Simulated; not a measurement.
# As2Cd2Ca, r2SCAN with spin-orbit coupling: a self-consistent calculation at fixed positions

Program: an electronic-structure code (development build), plane waves with its own PAW datasets. The cell matches entry 7221220 of the Crystallography Open Database, at 1.003 times its volume per atom.

## Input

Lengths are in Å, energies in eV and positions fractional. Keys for the starting density, mixing and convergence are left out.

```yaml
crystal:
  lattice:
    - [4.396013, 0.0, 0.0]
    - [-2.198007, 3.807062, 0.0]
    - [0.0, 0.0, 7.192202]
  atoms:
    - { symbol: As, position: [0.3333, 0.6667, 0.2382] }
    - { symbol: As, position: [0.6667, 0.3333, 0.7618] }
    - { symbol: Cd, position: [0.3333, 0.6667, 0.6331] }
    - { symbol: Cd, position: [0.6667, 0.3333, 0.3669] }
    - { symbol: Ca, position: [0.0, 0.0, 0.0] }
kpoints:
  mp_grid: { grid: [5, 5, 3], shift: [0.0, 0.0, 0.5] }
magnetization:
  noncollinear: true
  spin_orbit: true
scf:
  occupations: { method: methfessel_paxton, width: 0.0432 }
hamiltonian:
  pseudopotentials: { kind: paw_fr }
  xc: r2scan
basis:
  ecutwfc: 500
```

## Result

- Free energy: -28068.1634 eV per cell, -5613.6327 eV per atom (its zero depends on the PAW datasets)
- Energy extrapolated to zero smearing: -28068.1634 eV per cell
- Valence electrons: 80
- k-points at the start of the run: 24
- Spin: spinor wavefunctions, with every site's spin moment under 0.01 μB

Electrons near each atom are the smooth valence density's integral over a sphere (radii in Å: As 1.40, Cd 1.40, Ca 1.40). The spheres may overlap, only waves up to 11 Å⁻¹ are summed, and the values aren't ionic charges.

| Atom | Electrons |
|---|---|
| As 1 | 14.19 |
| As 2 | 14.19 |
| Cd 3 | 18.74 |
| Cd 4 | 18.74 |
| Ca 5 | 8.38 |

Long-wave Fourier components of the smooth valence density, as its integral over the cell times exp(-iG·r), in electrons:

| h k l | d, Å | Re | Im |
|---|---|---|---|
| 0 0 1 | 7.192 | -13.9 | 0.00 |
| 0 1 0 | 3.807 | -20.4 | 0.00 |
| 1 0 0 | 3.807 | -20.4 | 0.00 |
| 1 -1 0 | 3.807 | -20.4 | 0.00 |
| 0 0 2 | 3.596 | -19.0 | 0.00 |
| 0 1 1 | 3.365 | 15.2 | 0.00 |
| 0 1 -1 | 3.365 | 14.7 | 0.00 |
| 1 0 1 | 3.365 | 14.7 | 0.00 |
| 1 0 -1 | 3.365 | 15.2 | 0.00 |
| 1 -1 1 | 3.365 | 15.2 | 0.00 |
| 1 -1 -1 | 3.365 | 14.7 | 0.00 |
| 0 1 2 | 2.614 | 38.5 | 0.00 |
| 0 1 -2 | 2.614 | -8.10 | 0.00 |
| 1 0 2 | 2.614 | -8.10 | 0.00 |

This state isn't known to be the ground state.
